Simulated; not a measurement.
# Be2Mo6S6, PBE: a self-consistent calculation at fixed positions

Program: an electronic-structure code (development build), plane waves with its own PAW datasets. The cell is a known structure type with other elements put in, then strained and with its atoms displaced. It was generated, and needn't be a real material.

## Input

Lengths are in Å, energies in eV and positions fractional. Keys for the starting density, mixing and convergence are left out.

```yaml
crystal:
  lattice:
    - [6.245485, 0.076639, -0.00196]
    - [-0.405999, 6.171103, -0.098556]
    - [-0.490753, -0.621341, 6.179522]
  atoms:
    - { symbol: Be, position: [0.187357, 0.235489, 0.227088] }
    - { symbol: Be, position: [0.802048, 0.813069, 0.814312] }
    - { symbol: Mo, position: [0.214899, 0.449039, 0.554911] }
    - { symbol: Mo, position: [0.57783, 0.229098, 0.417311] }
    - { symbol: Mo, position: [0.394808, 0.537233, 0.251931] }
    - { symbol: Mo, position: [0.780185, 0.565721, 0.471348] }
    - { symbol: Mo, position: [0.431393, 0.807264, 0.600965] }
    - { symbol: Mo, position: [0.599881, 0.435154, 0.760331] }
    - { symbol: S, position: [0.404246, 0.148399, 0.718353] }
    - { symbol: S, position: [0.713914, 0.391479, 0.132807] }
    - { symbol: S, position: [0.125234, 0.700047, 0.342264] }
    - { symbol: S, position: [0.592821, 0.847035, 0.261575] }
    - { symbol: S, position: [0.259892, 0.642133, 0.891613] }
    - { symbol: S, position: [0.860504, 0.295256, 0.627822] }
kpoints:
  mp_grid: { grid: [3, 3, 3], shift: [0.5, 0.0, 0.0] }
magnetization:
  spin_polarized: false
scf:
  occupations: { method: fermi_dirac }
  lower_state_search: "off"
hamiltonian:
  pseudopotentials: { kind: paw }
  xc: pbe
basis:
  ecutwfc: 420
```

## Result

- Free energy: -35326.7900 eV per cell, -2523.3421 eV per atom (its zero depends on the PAW datasets)
- Energy extrapolated to zero smearing: -35326.6820 eV per cell
- Valence electrons: 124
- k-points at the start of the run: 14
- Spin: not polarised

Electrons near each atom are the smooth valence density's integral over a sphere (radii in Å: Be 1.31, Mo 1.40, S 1.32). The spheres may overlap, only waves up to 11 Å⁻¹ are summed, and the values aren't ionic charges.

| Atom | Electrons |
|---|---|
| Be 1 | 1.79 |
| Be 2 | 1.44 |
| Mo 3 | 13.60 |
| Mo 4 | 13.80 |
| Mo 5 | 13.91 |
| Mo 6 | 13.77 |
| Mo 7 | 13.26 |
| Mo 8 | 13.95 |
| S 9 | 6.12 |
| S 10 | 5.82 |
| S 11 | 6.02 |
| S 12 | 5.68 |
| S 13 | 5.57 |
| S 14 | 6.51 |

Long-wave Fourier components of the smooth valence density, as its integral over the cell times exp(-iG·r), in electrons:

| h k l | d, Å | Re | Im |
|---|---|---|---|
| 1 0 0 | 6.213 | -37.9 | 0.49 |
| 0 0 1 | 6.169 | -42.1 | 1.70 |
| 0 1 0 | 6.136 | -42.7 | -0.91 |
| 0 1 -1 | 4.624 | 6.93 | 0.03 |
| 1 0 -1 | 4.581 | 6.96 | -0.56 |
| 1 -1 0 | 4.510 | -8.83 | -2.56 |
| 1 1 0 | 4.235 | 13.9 | 1.87 |
| 1 0 1 | 4.199 | 9.02 | -2.12 |
| 0 1 1 | 4.120 | 14.8 | 3.37 |
| 1 1 -1 | 3.741 | -1.51 | 1.55 |
| 1 -1 1 | 3.678 | 12.2 | -1.65 |
| 1 -1 -1 | 3.604 | 4.35 | 3.65 |
| 1 1 1 | 3.285 | 17.7 | -1.08 |
| 2 0 0 | 3.107 | -5.30 | -1.88 |

This state isn't known to be the ground state.
